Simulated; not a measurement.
# Ni2H2, ωPBEh: a self-consistent calculation at fixed positions

Program: an electronic-structure code (development build), plane waves with its own PAW datasets. The cell is a crystal's, with a point defect. It was generated, and needn't be a real material.

## Input

Lengths are in Å, energies in eV and positions fractional. Keys for the starting density, mixing and convergence are left out.

```yaml
crystal:
  lattice:
    - [3.925663, 0.015365, 0.030147]
    - [-1.949525, 3.398864, -0.011959]
    - [0.030778, 0.003672, 4.036143]
  atoms:
    - { symbol: Ni, position: [0.315064, 0.696449, 0.487278], spin: 2.0 }
    - { symbol: Ni, position: [0.682819, 0.368774, 0.501996], spin: -2.0 }
    - { symbol: H, position: [0.656077, 0.318772, 0.004522] }
    - { symbol: H, position: [0.344251, 0.678354, 0.000274] }
kpoints:
  mp_grid: { grid: [5, 5, 5], shift: [0, 0, 0] }
magnetization:
  spin_polarized: true
scf:
  occupations: { method: methfessel_paxton, width: 0.2417 }
hamiltonian:
  pseudopotentials: { kind: paw }
  xc: wpbeh
basis:
  ecutwfc: 420
```

## Result

- Free energy: -11703.8703 eV per cell, -2925.9676 eV per atom (its zero depends on the PAW datasets)
- Energy extrapolated to zero smearing: -11703.8707 eV per cell
- Valence electrons: 38
- k-points at the start of the run: 63
- Spin: collinear
- Total spin moment of the cell: about -1.4 μB

Electrons near each atom are the smooth valence density's integral over a sphere (radii in Å: Ni 1.38, H 0.66). The spheres may overlap, only waves up to 11 Å⁻¹ are summed, and the values aren't ionic charges. The spin moments are the program's own, from other spheres that don't overlap.

| Atom | Electrons | Spin moment, μB |
|---|---|---|
| Ni 1 | 17.41 | -0.98 |
| Ni 2 | 17.41 | -0.99 |
| H 3 | 0.53 | 0.23 |
| H 4 | 0.53 | 0.22 |

Long-wave Fourier components of the smooth valence density, as its integral over the cell times exp(-iG·r), in electrons:

| h k l | d, Å | Re | Im |
|---|---|---|---|
| 0 0 1 | 4.036 | -28.7 | -1.06 |
| 1 0 0 | 3.413 | -12.3 | -0.08 |
| 0 1 0 | 3.406 | -15.0 | 2.99 |
| 1 -1 0 | 3.390 | -16.8 | -3.44 |
| 1 0 1 | 2.624 | 8.55 | 0.39 |
| 1 -1 1 | 2.612 | 14.5 | 3.79 |
| 0 1 1 | 2.605 | 13.3 | -2.37 |
| 0 1 -1 | 2.601 | 11.2 | -2.85 |
| 1 0 -1 | 2.588 | 10.6 | -0.32 |
| 1 -1 -1 | 2.580 | 12.8 | 2.38 |
| 0 0 2 | 2.018 | 22.1 | 1.40 |
| 1 1 0 | 1.972 | 20.9 | -4.04 |
| 2 -1 0 | 1.963 | 20.5 | 4.37 |
| 1 -2 0 | 1.959 | 19.5 | 8.31 |

This state isn't known to be the ground state.
